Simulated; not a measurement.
# TbB2Co3, PBE: a self-consistent calculation at fixed positions

Program: an electronic-structure code (development build), plane waves with its own PAW datasets. The cell is strained, with displaced atoms. It was generated, and needn't be a real material.

## Input

Lengths are in Å, energies in eV and positions fractional. Keys for the starting density, mixing and convergence are left out.

```yaml
crystal:
  lattice:
    - [5.259261, 0.032059, 0.030763]
    - [-2.601866, 4.495262, -0.017778]
    - [0.018343, -0.00165, 3.072742]
  atoms:
    - { symbol: Tb, position: [0.004252, 0.007771, 0.990733] }
    - { symbol: B, position: [0.32517, 0.660925, 0.005508] }
    - { symbol: B, position: [0.674229, 0.336137, 0.007356] }
    - { symbol: Co, position: [0.505298, 0.010349, 0.496039] }
    - { symbol: Co, position: [0.501718, 0.519393, 0.506936] }
    - { symbol: Co, position: [0.000463, 0.512766, 0.497016] }
kpoints:
  mp_grid: { grid: [4, 4, 6], shift: [0.0, 0.5, 0.5] }
magnetization:
  spin_polarized: true
scf:
  occupations: { method: methfessel_paxton, width: 0.0109 }
hamiltonian:
  pseudopotentials: { kind: paw }
  xc: pbe
basis:
  ecutwfc: 420
```

## Result

- Free energy: -25636.3681 eV per cell, -4272.7280 eV per atom (its zero depends on the PAW datasets)
- Energy extrapolated to zero smearing: -25636.3681 eV per cell
- Valence electrons: 76
- k-points at the start of the run: 48
- Spin: collinear
- Total spin moment of the cell: about 5.9 μB

Electrons near each atom are the smooth valence density's integral over a sphere (radii in Å: Tb 1.40, B 1.15, Co 1.39). The spheres may overlap, only waves up to 11 Å⁻¹ are summed, and the values aren't ionic charges. The spin moments are the program's own, from other spheres that don't overlap.

| Atom | Electrons | Spin moment, μB |
|---|---|---|
| Tb 1 | 16.87 | 5.95 |
| B 2 | 2.84 | -0.01 |
| B 3 | 2.81 | -0.01 |
| Co 4 | 17.04 | -0.25 |
| Co 5 | 17.04 | 0.42 |
| Co 6 | 17.08 | -0.22 |

Long-wave Fourier components of the smooth valence density, as its integral over the cell times exp(-iG·r), in electrons:

| h k l | d, Å | Re | Im |
|---|---|---|---|
| 1 0 0 | 4.568 | -1.91 | 0.21 |
| 1 -1 0 | 4.519 | -2.24 | 0.38 |
| 0 1 0 | 4.511 | -2.09 | 1.27 |
| 0 0 1 | 3.073 | -23.7 | 0.56 |
| 2 -1 0 | 2.629 | 0.68 | -2.14 |
| 1 1 0 | 2.624 | 0.53 | -0.14 |
| 1 -2 0 | 2.597 | 0.71 | -1.35 |
| 1 0 1 | 2.561 | 20.6 | -0.56 |
| 1 -1 1 | 2.554 | 20.3 | 1.85 |
| 0 1 -1 | 2.541 | 20.3 | -2.11 |
| 1 0 -1 | 2.538 | 20.4 | -0.93 |
| 0 1 1 | 2.538 | 20.2 | -2.00 |
| 1 -1 -1 | 2.528 | 20.4 | -1.42 |
| 2 0 0 | 2.284 | 39.8 | -1.46 |

This state isn't known to be the ground state. An open f shell has many self-consistent states, and a run often ends in a higher one.
